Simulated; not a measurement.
# Nd2Cd2O6, r2SCAN: a self-consistent calculation at fixed positions

Program: an electronic-structure code (development build), plane waves with its own PAW datasets. The cell is a known structure type with other elements put in, then strained and with its atoms displaced. It was generated, and needn't be a real material.

## Input

Lengths are in Å, energies in eV and positions fractional. Keys for the starting density, mixing and convergence are left out.

```yaml
crystal:
  lattice:
    - [1.927833, 3.34268, -0.007305]
    - [-1.986917, 3.376793, 0.011124]
    - [-0.052682, 0.006304, 11.195615]
  atoms:
    - { symbol: Nd, position: [0.005803, 0.992099, 0.00115] }
    - { symbol: Nd, position: [0.013838, 0.980043, 0.499276] }
    - { symbol: Cd, position: [0.348341, 0.325959, 0.249096] }
    - { symbol: Cd, position: [0.696118, 0.668241, 0.752905] }
    - { symbol: O, position: [0.01756, 0.993801, 0.248924] }
    - { symbol: O, position: [0.977459, 0.004546, 0.745301] }
    - { symbol: O, position: [0.344798, 0.34216, 0.07393] }
    - { symbol: O, position: [0.660527, 0.663331, 0.569729] }
    - { symbol: O, position: [0.323189, 0.333936, 0.422092] }
    - { symbol: O, position: [0.669316, 0.684912, 0.927412] }
kpoints:
  mp_grid: { grid: [5, 5, 2], shift: [0.5, 0.5, 0.5] }
magnetization:
  spin_polarized: false
scf:
  occupations: { method: fermi_dirac, width: 0.0143 }
  lower_state_search: standard
hamiltonian:
  pseudopotentials: { kind: paw }
  xc: r2scan
basis:
  ecutwfc: 500
```

## Result

- Free energy: -34639.2627 eV per cell, -3463.9263 eV per atom (its zero depends on the PAW datasets)
- Energy extrapolated to zero smearing: -34639.2525 eV per cell
- Valence electrons: 104
- k-points at the start of the run: 25
- Spin: not polarised

Electrons near each atom are the smooth valence density's integral over a sphere (radii in Å: Nd 1.40, Cd 1.40, O 0.95). The spheres may overlap, only waves up to 11 Å⁻¹ are summed, and the values aren't ionic charges.

| Atom | Electrons |
|---|---|
| Nd 1 | 11.42 |
| Nd 2 | 11.41 |
| Cd 3 | 19.22 |
| Cd 4 | 19.14 |
| O 5 | 5.60 |
| O 6 | 5.62 |
| O 7 | 5.72 |
| O 8 | 5.69 |
| O 9 | 5.72 |
| O 10 | 5.73 |

Long-wave Fourier components of the smooth valence density, as its integral over the cell times exp(-iG·r), in electrons:

| h k l | d, Å | Re | Im |
|---|---|---|---|
| 0 0 1 | 11.195 | 0.34 | -0.47 |
| 0 0 2 | 5.598 | -11.3 | 0.25 |
| 0 0 3 | 3.732 | -0.62 | -0.43 |
| 0 1 0 | 3.408 | 1.34 | 1.47 |
| 1 1 0 | 3.359 | -1.26 | 2.86 |
| 1 0 0 | 3.357 | 1.44 | 1.08 |
| 0 1 1 | 3.268 | -31.9 | -0.19 |
| 0 1 -1 | 3.252 | 32.0 | 0.04 |
| 1 0 -1 | 3.222 | 32.7 | -2.61 |
| 1 1 1 | 3.219 | 29.2 | -2.46 |
| 1 1 -1 | 3.217 | -29.8 | 3.60 |
| 1 0 1 | 3.209 | -33.6 | 4.28 |
| 0 1 2 | 2.922 | 10.1 | 1.78 |
| 0 1 -2 | 2.900 | 11.4 | 1.89 |

This state isn't known to be the ground state.
